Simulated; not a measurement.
# S2YH4, a composed functional: a self-consistent calculation at fixed positions

Program: an electronic-structure code (development build), plane waves with its own PAW datasets. The cell is a known structure type with other elements put in, then strained and with its atoms displaced. It was generated, and needn't be a real material.

## Input

Lengths are in Å, energies in eV and positions fractional. Keys for the starting density, mixing and convergence are left out.

```yaml
crystal:
  lattice:
    - [0.011387, 3.951499, 0.045367]
    - [3.929441, 0.011387, 0.026872]
    - [1.926106, 1.906638, -6.494895]
  atoms:
    - { symbol: S, position: [0.33508, 0.360858, 0.302268] }
    - { symbol: S, position: [0.666198, 0.644722, 0.707] }
    - { symbol: "Y", position: [0.962478, 0.989022, 0.0221] }
    - { symbol: H, position: [0.201281, 0.187932, 0.678834] }
    - { symbol: H, position: [0.871791, 0.804301, 0.320043] }
    - { symbol: H, position: [0.973785, 0.483551, 0.031704] }
    - { symbol: H, position: [0.507373, 0.029117, 0.014457] }
kpoints:
  mp_grid: { grid: [3, 3, 2], shift: [0, 0, 0] }
magnetization:
  spin_polarized: false
scf:
  occupations: { method: gaussian, width: 0.0257 }
hamiltonian:
  pseudopotentials: { kind: paw }
  xc:
    exchange: pbe
    correlation: pbe
    exx: [{ coeff: 0.367, omega: 0.903 }, { coeff: 0.102 }]
basis:
  ecutwfc: 420
```

## Result

The hybrid ran on the mesh above. Its free energy and density were then corrected to a 5×5×3 mesh, by adding the change that a PBE run showed between the two meshes.

- Free energy: -5715.5097 eV per cell, -816.5014 eV per atom (its zero depends on the PAW datasets)
- Valence electrons: 27
- k-points at the start of the run: 10
- Spin: not polarised

Electrons near each atom are the smooth valence density's integral over a sphere (radii in Å: S 1.32, Y 1.40, H 0.66). The spheres may overlap, only waves up to 11 Å⁻¹ are summed, and the values aren't ionic charges.

| Atom | Electrons |
|---|---|
| S 1 | 4.85 |
| S 2 | 4.84 |
| Y 3 | 8.99 |
| H 4 | 0.44 |
| H 5 | 0.52 |
| H 6 | 0.66 |
| H 7 | 0.67 |

Long-wave Fourier components of the smooth valence density, as its integral over the cell times exp(-iG·r), in electrons:

| h k l | d, Å | Re | Im |
|---|---|---|---|
| 0 0 1 | 6.529 | 6.98 | -1.43 |
| 1 0 0 | 3.806 | 3.52 | 1.60 |
| 0 1 0 | 3.777 | 2.58 | 0.38 |
| 1 0 1 | 3.758 | 2.52 | 0.65 |
| 0 1 1 | 3.748 | 3.54 | -0.43 |
| 0 0 2 | 3.265 | 1.30 | -1.71 |
| 1 0 -1 | 2.959 | 8.33 | 2.54 |
| 0 1 -1 | 2.937 | 8.27 | 0.82 |
| 0 1 2 | 2.897 | 8.29 | -1.49 |
| 1 0 2 | 2.893 | 8.08 | -0.23 |
| 1 1 1 | 2.794 | 8.77 | 0.54 |
| 1 -1 0 | 2.778 | 8.63 | 0.41 |
| 1 1 0 | 2.593 | 1.05 | 1.43 |
| 1 -1 -1 | 2.562 | 1.15 | 1.07 |

This state isn't known to be the ground state.
